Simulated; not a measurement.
# CoAl7As8, PBE +U: a self-consistent calculation at fixed positions

Program: an electronic-structure code (development build), plane waves with its own PAW datasets. The cell is a crystal's, with a point defect. It was generated, and needn't be a real material.

## Input

Lengths are in Å, energies in eV and positions fractional. Keys for the starting density, mixing and convergence are left out.

```yaml
crystal:
  lattice:
    - [0.0, 5.60359332, 5.60359332]
    - [5.60359332, 0.0, 5.60359332]
    - [5.60359332, 5.60359332, 0.0]
  atoms:
    - { symbol: Co, position: [0.0, 0.0, 0.0], spin: 5.0 }
    - { symbol: Al, position: [0.0, 0.0, 0.5] }
    - { symbol: Al, position: [0.0, 0.5, 0.0] }
    - { symbol: Al, position: [0.0, 0.5, 0.5] }
    - { symbol: Al, position: [0.5, 0.0, 0.0] }
    - { symbol: Al, position: [0.5, 0.0, 0.5] }
    - { symbol: Al, position: [0.5, 0.5, 0.0] }
    - { symbol: Al, position: [0.5, 0.5, 0.5] }
    - { symbol: As, position: [0.125, 0.125, 0.125] }
    - { symbol: As, position: [0.125, 0.125, 0.625] }
    - { symbol: As, position: [0.125, 0.625, 0.125] }
    - { symbol: As, position: [0.125, 0.625, 0.625] }
    - { symbol: As, position: [0.625, 0.125, 0.125] }
    - { symbol: As, position: [0.625, 0.125, 0.625] }
    - { symbol: As, position: [0.625, 0.625, 0.125] }
    - { symbol: As, position: [0.625, 0.625, 0.625] }
kpoints:
  mp_grid: { grid: [3, 3, 3], shift: [0.0, 0.0, 0.0] }
magnetization:
  spin_polarized: true
scf:
  occupations: { method: gaussian, width: 0.0865 }
hamiltonian:
  pseudopotentials: { kind: paw }
  xc: pbe
  hubbard:
    projectors: all-electron-ortho-atomic
    sites: [{ species: Co, l: d, u_eff: 2.25 }]
basis:
  ecutwfc: 420
total_charge: 1
```

## Result

- Free energy: -47748.7482 eV per cell, -2984.2968 eV per atom (its zero depends on the PAW datasets)
- Energy extrapolated to zero smearing: -47748.7373 eV per cell
- Valence electrons: 157
- k-points at the start of the run: 4
- Spin: collinear
- Total spin moment of the cell: about 1.7 μB

Electrons near each atom are the smooth valence density's integral over a sphere (radii in Å: Co 1.39, Al 1.40, As 1.40). The spheres may overlap, only waves up to 11 Å⁻¹ are summed, and the values aren't ionic charges. The spin moments are the program's own, from other spheres that don't overlap.

| Atom | Electrons | Spin moment, μB |
|---|---|---|
| Co 1 | 16.37 | 1.97 |
| Al 2 | 2.25 | 0.00 |
| Al 3 | 2.25 | 0.00 |
| Al 4 | 2.25 | 0.00 |
| Al 5 | 2.25 | 0.00 |
| Al 6 | 2.25 | 0.00 |
| Al 7 | 2.25 | 0.00 |
| Al 8 | 2.25 | 0.00 |
| As 9 | 14.24 | -0.07 |
| As 10 | 14.24 | -0.07 |
| As 11 | 14.24 | -0.07 |
| As 12 | 14.32 | 0.01 |
| As 13 | 14.24 | -0.07 |
| As 14 | 14.32 | 0.01 |
| As 15 | 14.32 | 0.01 |
| As 16 | 14.32 | 0.01 |

Eigenvalues of the Hubbard occupation matrices (spin up; spin down):

- Co 1 3d: 0.95 0.95 0.95 0.99 0.99; 0.28 0.28 0.28 0.97 0.97

Long-wave Fourier components of the smooth valence density, as its integral over the cell times exp(-iG·r), in electrons:

| h k l | d, Å | Re | Im |
|---|---|---|---|
| 0 0 1 | 6.471 | 13.6 | 0.03 |
| 0 1 0 | 6.471 | 13.6 | 0.03 |
| 1 0 0 | 6.471 | 13.6 | 0.03 |
| 1 1 1 | 6.471 | 13.6 | -0.03 |
| 0 1 1 | 5.604 | 13.5 | 0.00 |
| 1 0 1 | 5.604 | 13.5 | 0.00 |
| 1 1 0 | 5.604 | 13.5 | 0.00 |
| 0 1 -1 | 3.962 | 12.9 | 0.00 |
| 1 0 -1 | 3.962 | 12.9 | 0.00 |
| 1 1 2 | 3.962 | 12.9 | 0.00 |
| 1 2 1 | 3.962 | 12.9 | 0.00 |
| 1 -1 0 | 3.962 | 12.9 | 0.00 |
| 2 1 1 | 3.962 | 12.9 | 0.00 |
| 0 1 2 | 3.379 | 12.5 | 0.05 |

This state isn't known to be the ground state.
